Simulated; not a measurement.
# NdB6, PBE: a self-consistent calculation at fixed positions

Program: an electronic-structure code (development build), plane waves with its own PAW datasets. The cell is strained, with displaced atoms. It was generated, and needn't be a real material.

## Input

Lengths are in Å, energies in eV and positions fractional. Keys for the starting density, mixing and convergence are left out.

```yaml
crystal:
  lattice:
    - [4.221552, 0.044228, -0.137316]
    - [0.044228, 4.188711, -0.089726]
    - [-0.137316, -0.089726, 4.285495]
  atoms:
    - { symbol: Nd, position: [0.99452, 0.986704, 0.976407] }
    - { symbol: B, position: [0.214165, 0.504317, 0.506314] }
    - { symbol: B, position: [0.502394, 0.215542, 0.515138] }
    - { symbol: B, position: [0.775303, 0.503883, 0.506321] }
    - { symbol: B, position: [0.49896, 0.804701, 0.514967] }
    - { symbol: B, position: [0.500504, 0.502152, 0.186581] }
    - { symbol: B, position: [0.494516, 0.51432, 0.794842] }
kpoints:
  mp_grid: { grid: [4, 4, 4], shift: [0.5, 0.0, 0.0] }
magnetization:
  spin_polarized: false
scf:
  occupations: { method: fermi_dirac }
  lower_state_search: "off"
hamiltonian:
  pseudopotentials: { kind: paw }
  xc: pbe
basis:
  ecutwfc: 420
```

## Result

- Free energy: -8267.6826 eV per cell, -1181.0975 eV per atom (its zero depends on the PAW datasets)
- Energy extrapolated to zero smearing: -8267.3797 eV per cell
- Valence electrons: 32
- k-points at the start of the run: 32
- Spin: not polarised

Electrons near each atom are the smooth valence density's integral over a sphere (radii in Å: Nd 1.40, B 1.15). The spheres may overlap, only waves up to 11 Å⁻¹ are summed, and the values aren't ionic charges.

| Atom | Electrons |
|---|---|
| Nd 1 | 11.45 |
| B 2 | 3.46 |
| B 3 | 3.57 |
| B 4 | 3.53 |
| B 5 | 3.50 |
| B 6 | 3.30 |
| B 7 | 3.68 |

Long-wave Fourier components of the smooth valence density, as the integral over the cell of the density times exp(-iG·r), in electrons:

| h k l | d, Å | Re | Im |
|---|---|---|---|
| 0 0 1 | 4.276 | 2.17 | 2.05 |
| 1 0 0 | 4.214 | 1.68 | 0.30 |
| 0 1 0 | 4.185 | 1.99 | 1.02 |
| 1 0 -1 | 3.102 | 8.16 | -0.49 |
| 0 1 -1 | 3.055 | 7.93 | -0.28 |
| 1 1 0 | 2.998 | 8.00 | 0.73 |
| 1 -1 0 | 2.942 | 7.75 | -0.22 |
| 0 1 1 | 2.931 | 7.10 | 1.39 |
| 1 0 1 | 2.910 | 7.47 | 0.77 |
| 1 1 -1 | 2.546 | 6.97 | -0.23 |
| 1 -1 -1 | 2.441 | 6.48 | -0.84 |
| 1 -1 1 | 2.406 | 6.12 | 0.58 |
| 1 1 1 | 2.373 | 5.88 | 1.17 |
| 0 0 2 | 2.138 | 5.26 | 0.57 |

This state isn't known to be the ground state. Spin polarisation was switched off, and a magnetic state may lie much lower.
